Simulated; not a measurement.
# AgSMn3, PBE: a self-consistent calculation at fixed positions

Program: an electronic-structure code (development build), plane waves with its own PAW datasets. The cell is a known structure type with other elements put in, at an estimated volume. It was generated, and needn't be a real material.

## Input

Lengths are in Å, energies in eV and positions fractional. Keys for the starting density, mixing and convergence are left out.

```yaml
crystal:
  lattice:
    - [4.276654, 0.0, 0.0]
    - [0.0, 4.276654, 0.0]
    - [0.0, 0.0, 4.276654]
  atoms:
    - { symbol: Ag, position: [0.0, 0.0, 0.0] }
    - { symbol: S, position: [0.5, 0.5, 0.5] }
    - { symbol: Mn, position: [0.0, 0.5, 0.5] }
    - { symbol: Mn, position: [0.5, 0.0, 0.5] }
    - { symbol: Mn, position: [0.5, 0.5, 0.0] }
kpoints:
  mp_grid: { grid: [4, 4, 4], shift: [0.0, 0.0, 0.0] }
magnetization:
  spin_polarized: false
scf:
  occupations: { method: fermi_dirac }
  lower_state_search: "off"
hamiltonian:
  pseudopotentials: { kind: paw }
  xc: pbe
basis:
  ecutwfc: 420
```

## Result

- Free energy: -20186.4212 eV per cell, -4037.2842 eV per atom (its zero depends on the PAW datasets)
- Energy extrapolated to zero smearing: -20186.2642 eV per cell
- Valence electrons: 70
- k-points at the start of the run: 10
- Spin: not polarised

Electrons near each atom are the smooth valence density's integral over a sphere (radii in Å: Ag 1.40, S 1.32, Mn 1.40). The spheres may overlap, only waves up to 11 Å⁻¹ are summed, and the values aren't ionic charges.

| Atom | Electrons |
|---|---|
| Ag 1 | 17.97 |
| S 2 | 6.42 |
| Mn 3 | 14.67 |
| Mn 4 | 14.67 |
| Mn 5 | 14.67 |

Long-wave Fourier components of the smooth valence density, as its integral over the cell times exp(-iG·r), in electrons:

| h k l | d, Å | Re | Im |
|---|---|---|---|
| 0 0 1 | 4.277 | -0.88 | 0.00 |
| 0 1 0 | 4.277 | -0.88 | 0.00 |
| 1 0 0 | 4.277 | -0.88 | 0.00 |
| 0 1 1 | 3.024 | 4.88 | 0.00 |
| 0 1 -1 | 3.024 | 4.88 | 0.00 |
| 1 0 1 | 3.024 | 4.88 | 0.00 |
| 1 0 -1 | 3.024 | 4.88 | 0.00 |
| 1 1 0 | 3.024 | 4.88 | 0.00 |
| 1 -1 0 | 3.024 | 4.88 | 0.00 |
| 1 1 1 | 2.469 | 36.0 | 0.00 |
| 1 1 -1 | 2.469 | 36.0 | 0.00 |
| 1 -1 1 | 2.469 | 36.0 | 0.00 |
| 1 -1 -1 | 2.469 | 36.0 | 0.00 |
| 0 0 2 | 2.138 | 34.2 | 0.00 |

This state isn't known to be the ground state.
